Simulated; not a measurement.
# Ca2Cu2O4, r2SCAN: a self-consistent calculation at fixed positions

Program: an electronic-structure code (development build), plane waves with its own PAW datasets. The cell matches entry 1525980 of the Crystallography Open Database, at 0.984 times its volume per atom.

## Input

Lengths are in Å, energies in eV and positions fractional. Keys for the starting density, mixing and convergence are left out.

```yaml
crystal:
  lattice:
    - [7.75093066, 0.0, 0.0]
    - [0.0, 3.87546533, 0.0]
    - [0.0, 0.0, 3.19325614]
  atoms:
    - { symbol: Ca, position: [0.25, 0.5, 0.5] }
    - { symbol: Ca, position: [0.75, 0.5, 0.5] }
    - { symbol: Cu, position: [0.0, 0.0, 0.0], spin: 1.0 }
    - { symbol: Cu, position: [0.5, 0.0, 0.0], spin: 1.0 }
    - { symbol: O, position: [0.0, 0.5, 0.0] }
    - { symbol: O, position: [0.5, 0.5, 0.0] }
    - { symbol: O, position: [0.25, 0.0, 0.0] }
    - { symbol: O, position: [0.75, 0.0, 0.0] }
kpoints:
  mp_grid: { grid: [3, 5, 6], shift: [0.5, 0.0, 0.0] }
magnetization:
  spin_polarized: true
scf:
  occupations: { method: fermi_dirac, width: 0.0955 }
hamiltonian:
  pseudopotentials: { kind: paw }
  xc: r2scan
basis:
  ecutwfc: 500
```

## Result

- Free energy: -19185.7050 eV per cell, -2398.2131 eV per atom (its zero depends on the PAW datasets)
- Energy extrapolated to zero smearing: -19185.6893 eV per cell
- Valence electrons: 82
- k-points at the start of the run: 46 (the crystal's symmetry wasn't imposed)
- Spin: collinear
- Total spin moment of the cell: about 0.0 μB

Electrons near each atom are the smooth valence density's integral over a sphere (radii in Å: Ca 1.40, Cu 1.40, O 0.95). The spheres may overlap, only waves up to 11 Å⁻¹ are summed, and the values aren't ionic charges. The spin moments are the program's own, from other spheres that don't overlap.

| Atom | Electrons | Spin moment, μB |
|---|---|---|
| Ca 1 | 8.58 | 0.00 |
| Ca 2 | 8.58 | 0.00 |
| Cu 3 | 19.16 | -0.14 |
| Cu 4 | 19.16 | 0.14 |
| O 5 | 5.72 | -0.03 |
| O 6 | 5.72 | 0.03 |
| O 7 | 5.72 | 0.00 |
| O 8 | 5.72 | 0.00 |

Long-wave Fourier components of the smooth valence density, as its integral over the cell times exp(-iG·r), in electrons:

| h k l | d, Å | Re | Im |
|---|---|---|---|
| 0 1 0 | 3.876 | 18.2 | 0.00 |
| 2 0 0 | 3.876 | 18.2 | 0.00 |
| 0 0 1 | 3.193 | 36.7 | 0.00 |
| 2 1 0 | 2.740 | 21.1 | 0.00 |
| 2 -1 0 | 2.740 | 21.1 | 0.00 |
| 0 1 1 | 2.464 | 35.5 | 0.00 |
| 0 1 -1 | 2.464 | 35.5 | 0.00 |
| 2 0 1 | 2.464 | 35.5 | 0.00 |
| 2 0 -1 | 2.464 | 35.5 | 0.00 |
| 2 1 1 | 2.080 | 3.19 | 0.00 |
| 2 1 -1 | 2.080 | 3.19 | 0.00 |
| 2 -1 1 | 2.080 | 3.19 | 0.00 |
| 2 -1 -1 | 2.080 | 3.19 | 0.00 |
| 0 2 0 | 1.938 | 40.8 | 0.00 |

This state isn't known to be the ground state.
